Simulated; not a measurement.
# Mo4Li4S8, PBE: a self-consistent calculation at fixed positions

Program: an electronic-structure code (development build), plane waves with its own PAW datasets. The cell is a slab in vacuum. It was generated, and needn't be a real material.

## Input

Lengths are in Å, energies in eV and positions fractional. Keys for the starting density, mixing and convergence are left out.

```yaml
crystal:
  lattice:
    - [6.281091, 0.0, 0.0]
    - [2.871928, -5.917542, 0.0]
    - [0.0, 0.0, 16.659257]
  atoms:
    - { symbol: Mo, position: [0.244419, 0.521637, 0.324563] }
    - { symbol: Mo, position: [0.767354, 0.487288, 0.315073] }
    - { symbol: Li, position: [0.727065, 0.04123, 0.145228] }
    - { symbol: Li, position: [0.279675, 0.983352, 0.131106] }
    - { symbol: Mo, position: [0.819444, 0.923104, 0.318515] }
    - { symbol: Mo, position: [0.187274, 0.116712, 0.324331] }
    - { symbol: S, position: [0.429393, 0.107236, 0.053673] }
    - { symbol: S, position: [0.548084, 0.920928, 0.21831] }
    - { symbol: S, position: [0.903737, 0.659921, 0.06116] }
    - { symbol: S, position: [0.106694, 0.315153, 0.218753] }
    - { symbol: S, position: [0.889345, 0.13372, 0.049898] }
    - { symbol: S, position: [0.115562, 0.891484, 0.218017] }
    - { symbol: S, position: [0.357103, 0.707672, 0.036851] }
    - { symbol: S, position: [0.626885, 0.329746, 0.229872] }
    - { symbol: Li, position: [0.213459, 0.549627, 0.141955] }
    - { symbol: Li, position: [0.794439, 0.477703, 0.135786] }
kpoints:
  mp_grid: { grid: [3, 3, 1], shift: [0.5, 0.0, 0.0] }
magnetization:
  spin_polarized: false
scf:
  occupations: { method: fermi_dirac }
  lower_state_search: "off"
hamiltonian:
  pseudopotentials: { kind: paw }
  xc: pbe
basis:
  ecutwfc: 420
```

## Result

- Free energy: -27851.9440 eV per cell, -1740.7465 eV per atom (its zero depends on the PAW datasets)
- Energy extrapolated to zero smearing: -27851.7348 eV per cell
- Valence electrons: 116
- k-points at the start of the run: 5
- Spin: not polarised

Electrons near each atom are the smooth valence density's integral over a sphere (radii in Å: Mo 1.40, Li 1.40, S 1.32). The spheres may overlap, only waves up to 11 Å⁻¹ are summed, and the values aren't ionic charges.

| Atom | Electrons |
|---|---|
| Mo 1 | 12.31 |
| Mo 2 | 12.62 |
| Li 3 | 4.00 |
| Li 4 | 4.37 |
| Mo 5 | 12.42 |
| Mo 6 | 12.77 |
| S 7 | 5.05 |
| S 8 | 5.43 |
| S 9 | 5.09 |
| S 10 | 5.74 |
| S 11 | 4.99 |
| S 12 | 5.47 |
| S 13 | 4.93 |
| S 14 | 5.59 |
| Li 15 | 3.23 |
| Li 16 | 3.49 |

Long-wave Fourier components of the smooth valence density, as the integral over the cell of the density times exp(-iG·r), in electrons:

| h k l | d, Å | Re | Im |
|---|---|---|---|
| 0 0 1 | 16.659 | 10.6 | -88.4 |
| 0 0 2 | 8.330 | -36.9 | 8.62 |
| 0 1 0 | 5.918 | 2.68 | -2.92 |
| 1 0 0 | 5.651 | 11.3 | -1.47 |
| 0 1 1 | 5.576 | 1.34 | 1.99 |
| 0 1 -1 | 5.576 | 9.73 | 3.39 |
| 0 0 3 | 5.553 | 37.2 | 7.11 |
| 1 1 0 | 5.442 | -3.14 | -1.10 |
| 1 0 1 | 5.351 | -4.53 | -9.71 |
| 1 0 -1 | 5.351 | -3.65 | 10.4 |
| 1 1 1 | 5.173 | 0.53 | 2.43 |
| 1 1 -1 | 5.173 | 2.41 | -4.31 |
| 0 1 2 | 4.824 | 3.88 | -0.93 |
| 0 1 -2 | 4.824 | 0.18 | 11.6 |

This state isn't known to be the ground state.
